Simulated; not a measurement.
# CeAu, revPBE: a self-consistent calculation at fixed positions

Program: an electronic-structure code (development build), plane waves with its own PAW datasets. The cell is a known structure type with other elements put in, then strained and with its atoms displaced. It was generated, and needn't be a real material.

## Input

Lengths are in Å, energies in eV and positions fractional. Keys for the starting density, mixing and convergence are left out.

```yaml
crystal:
  lattice:
    - [0.063935, 2.77116, 2.836449]
    - [2.863077, 0.000745, 2.899639]
    - [2.850486, 2.821759, 0.013337]
  atoms:
    - { symbol: Ce, position: [0.51196, 0.489831, 0.500282] }
    - { symbol: Au, position: [0.018935, 0.975144, 0.996977] }
kpoints:
  mp_grid: { grid: [6, 6, 6], shift: [0.5, 0.5, 0.5] }
magnetization:
  spin_polarized: false
scf:
  occupations: { method: fermi_dirac, width: 0.1335 }
  lower_state_search: "off"
hamiltonian:
  pseudopotentials: { kind: paw }
  xc: revpbe
basis:
  ecutwfc: 420
```

## Result

- Free energy: -19742.3032 eV per cell, -9871.1516 eV per atom (its zero depends on the PAW datasets)
- Energy extrapolated to zero smearing: -19742.1170 eV per cell
- Valence electrons: 31
- k-points at the start of the run: 108
- Spin: not polarised

Electrons near each atom are the smooth valence density's integral over a sphere (radii in Å: Ce 1.40, Au 1.40). The spheres may overlap, only waves up to 11 Å⁻¹ are summed, and the values aren't ionic charges.

| Atom | Electrons |
|---|---|
| Ce 1 | 9.58 |
| Au 2 | 18.17 |

Long-wave Fourier components of the smooth valence density, as its integral over the cell times exp(-iG·r), in electrons:

| h k l | d, Å | Re | Im |
|---|---|---|---|
| 1 1 1 | 3.294 | 7.28 | 0.78 |
| 0 1 0 | 3.292 | 7.16 | 1.63 |
| 0 0 1 | 3.274 | 7.29 | 0.25 |
| 1 0 0 | 3.196 | 7.17 | -1.09 |
| 1 1 0 | 2.860 | 15.4 | 0.37 |
| 0 1 1 | 2.824 | 15.0 | 2.18 |
| 1 0 1 | 2.795 | 14.9 | -1.40 |
| 1 2 1 | 2.037 | 8.67 | 1.60 |
| 0 1 -1 | 2.017 | 8.59 | 1.07 |
| 1 1 2 | 2.005 | 8.52 | 0.51 |
| 1 0 -1 | 1.983 | 8.27 | -1.05 |
| 2 1 1 | 1.981 | 8.30 | -0.56 |
| 1 -1 0 | 1.968 | 7.93 | -2.04 |
| 1 2 0 | 1.738 | 4.60 | 0.99 |

This state isn't known to be the ground state.
